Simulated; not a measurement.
# Ir2O6Ba2, RPBE +U: a self-consistent calculation at fixed positions

Program: an electronic-structure code (development build), plane waves with its own PAW datasets. The cell is a known structure type with other elements put in, at an estimated volume. It was generated, and needn't be a real material.

## Input

Lengths are in Å, energies in eV and positions fractional. Keys for the starting density, mixing and convergence are left out.

```yaml
crystal:
  lattice:
    - [8.051994, 0.0, 0.0]
    - [0.0, 4.025997, 0.0]
    - [0.0, 0.0, 4.025997]
  atoms:
    - { symbol: Ir, position: [0.25, 0.5, 0.5], spin: 1.0 }
    - { symbol: Ir, position: [0.75, 0.5, 0.5], spin: 1.0 }
    - { symbol: O, position: [0.25, 0.5, 0.0] }
    - { symbol: O, position: [0.75, 0.5, 0.0] }
    - { symbol: O, position: [0.0, 0.5, 0.5] }
    - { symbol: O, position: [0.5, 0.5, 0.5] }
    - { symbol: O, position: [0.25, 0.0, 0.5] }
    - { symbol: O, position: [0.75, 0.0, 0.5] }
    - { symbol: Ba, position: [0.0, 0.0, 0.0] }
    - { symbol: Ba, position: [0.5, 0.0, 0.0] }
kpoints:
  mp_grid: { grid: [3, 5, 5], shift: [0.5, 0.5, 0.5] }
magnetization:
  spin_polarized: true
scf:
  occupations: { method: fermi_dirac, width: 0.0536 }
hamiltonian:
  pseudopotentials: { kind: paw }
  xc: rpbe
  hubbard:
    projectors: all-electron-ortho-atomic
    sites:
      - { species: Ir, l: d, u_eff: 1.23 }
      - { species: O, l: p, u_eff: 0.0 }
    v: [{ species: [Ir, O], l: [d, p], v: 1.41, r_cut: 2.416 }]
basis:
  ecutwfc: 420
```

## Result

- Free energy: -39230.7543 eV per cell, -3923.0754 eV per atom (its zero depends on the PAW datasets)
- Energy extrapolated to zero smearing: -39230.7313 eV per cell
- Valence electrons: 90
- k-points at the start of the run: 12
- Spin: collinear
- Total spin moment of the cell: about 1.8 μB

Electrons near each atom are the smooth valence density's integral over a sphere (radii in Å: Ir 1.40, O 0.95, Ba 1.40). The spheres may overlap, only waves up to 11 Å⁻¹ are summed, and the values aren't ionic charges. The spin moments are the program's own, from other spheres that don't overlap.

| Atom | Electrons | Spin moment, μB |
|---|---|---|
| Ir 1 | 16.38 | 0.40 |
| Ir 2 | 16.38 | 0.40 |
| O 3 | 5.72 | 0.12 |
| O 4 | 5.72 | 0.12 |
| O 5 | 5.73 | 0.09 |
| O 6 | 5.73 | 0.09 |
| O 7 | 5.72 | 0.12 |
| O 8 | 5.72 | 0.12 |
| Ba 9 | 7.45 | 0.01 |
| Ba 10 | 7.45 | 0.01 |

Long-wave Fourier components of the smooth valence density, as the integral over the cell of the density times exp(-iG·r), in electrons:

| h k l | d, Å | Re | Im |
|---|---|---|---|
| 0 0 1 | 4.026 | -24.1 | 0.00 |
| 0 1 0 | 4.026 | -24.1 | 0.00 |
| 2 0 0 | 4.026 | -24.0 | 0.00 |
| 0 1 1 | 2.847 | 16.1 | 0.00 |
| 0 1 -1 | 2.847 | 16.1 | 0.00 |
| 2 0 1 | 2.847 | 16.0 | 0.00 |
| 2 0 -1 | 2.847 | 16.0 | 0.00 |
| 2 1 0 | 2.847 | 16.0 | 0.00 |
| 2 -1 0 | 2.847 | 16.0 | 0.00 |
| 2 1 1 | 2.324 | 10.8 | 0.00 |
| 2 1 -1 | 2.324 | 10.8 | 0.00 |
| 2 -1 1 | 2.324 | 10.8 | 0.00 |
| 2 -1 -1 | 2.324 | 10.8 | 0.00 |
| 0 0 2 | 2.013 | 31.6 | 0.00 |

This state isn't known to be the ground state.
